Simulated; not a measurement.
# BaB6, a composed functional: a self-consistent calculation at fixed positions

Program: an electronic-structure code (development build), plane waves with its own PAW datasets. The cell is strained, with displaced atoms. It was generated, and needn't be a real material.

## Input

Lengths are in Å, energies in eV and positions fractional. Keys for the starting density, mixing and convergence are left out.

```yaml
crystal:
  lattice:
    - [4.295506, 0.010952, -0.006794]
    - [0.010952, 4.294698, 0.00459]
    - [-0.006794, 0.00459, 4.309047]
  atoms:
    - { symbol: Ba, position: [0.006461, 0.015397, 0.0167] }
    - { symbol: B, position: [0.211033, 0.522059, 0.514436] }
    - { symbol: B, position: [0.494494, 0.256168, 0.479676] }
    - { symbol: B, position: [0.775392, 0.493844, 0.508318] }
    - { symbol: B, position: [0.498192, 0.806802, 0.488912] }
    - { symbol: B, position: [0.558893, 0.519639, 0.210967] }
    - { symbol: B, position: [0.484872, 0.465664, 0.808725] }
kpoints:
  mp_grid: { grid: [4, 4, 4], shift: [0.0, 0.0, 0.5] }
magnetization:
  spin_polarized: false
scf:
  occupations: { method: cold, width: 0.0322 }
  lower_state_search: "off"
hamiltonian:
  pseudopotentials: { kind: paw }
  xc: { exchange: r2scan, correlation: pbesol }
basis:
  ecutwfc: 500
```

## Result

- Free energy: -6919.9658 eV per cell, -988.5665 eV per atom (its zero depends on the PAW datasets)
- Energy extrapolated to zero smearing: -6919.9658 eV per cell
- Valence electrons: 28
- k-points at the start of the run: 32
- Spin: not polarised

Electrons near each atom are the smooth valence density's integral over a sphere (radii in Å: Ba 1.40, B 1.15). The spheres may overlap, only waves up to 11 Å⁻¹ are summed, and the values aren't ionic charges.

| Atom | Electrons |
|---|---|
| Ba 1 | 7.42 |
| B 2 | 3.39 |
| B 3 | 3.80 |
| B 4 | 3.69 |
| B 5 | 3.25 |
| B 6 | 3.63 |
| B 7 | 3.36 |

Long-wave Fourier components of the smooth valence density, as its integral over the cell times exp(-iG·r), in electrons:

| h k l | d, Å | Re | Im |
|---|---|---|---|
| 0 0 1 | 4.309 | -1.58 | -0.81 |
| 1 0 0 | 4.295 | -1.79 | 0.28 |
| 0 1 0 | 4.295 | -2.04 | -0.67 |
| 1 0 -1 | 3.047 | 4.32 | -0.01 |
| 0 1 1 | 3.045 | 5.36 | -0.96 |
| 1 1 0 | 3.045 | 5.30 | -0.63 |
| 0 1 -1 | 3.039 | 4.75 | 0.10 |
| 1 0 1 | 3.037 | 5.57 | -0.04 |
| 1 -1 0 | 3.029 | 5.05 | -0.60 |
| 1 1 -1 | 2.487 | 4.19 | -0.19 |
| 1 1 1 | 2.486 | 2.58 | -0.60 |
| 1 -1 -1 | 2.483 | 3.97 | 0.53 |
| 1 -1 1 | 2.474 | 3.46 | -0.07 |
| 0 0 2 | 2.155 | 2.85 | -0.03 |

This state isn't known to be the ground state.
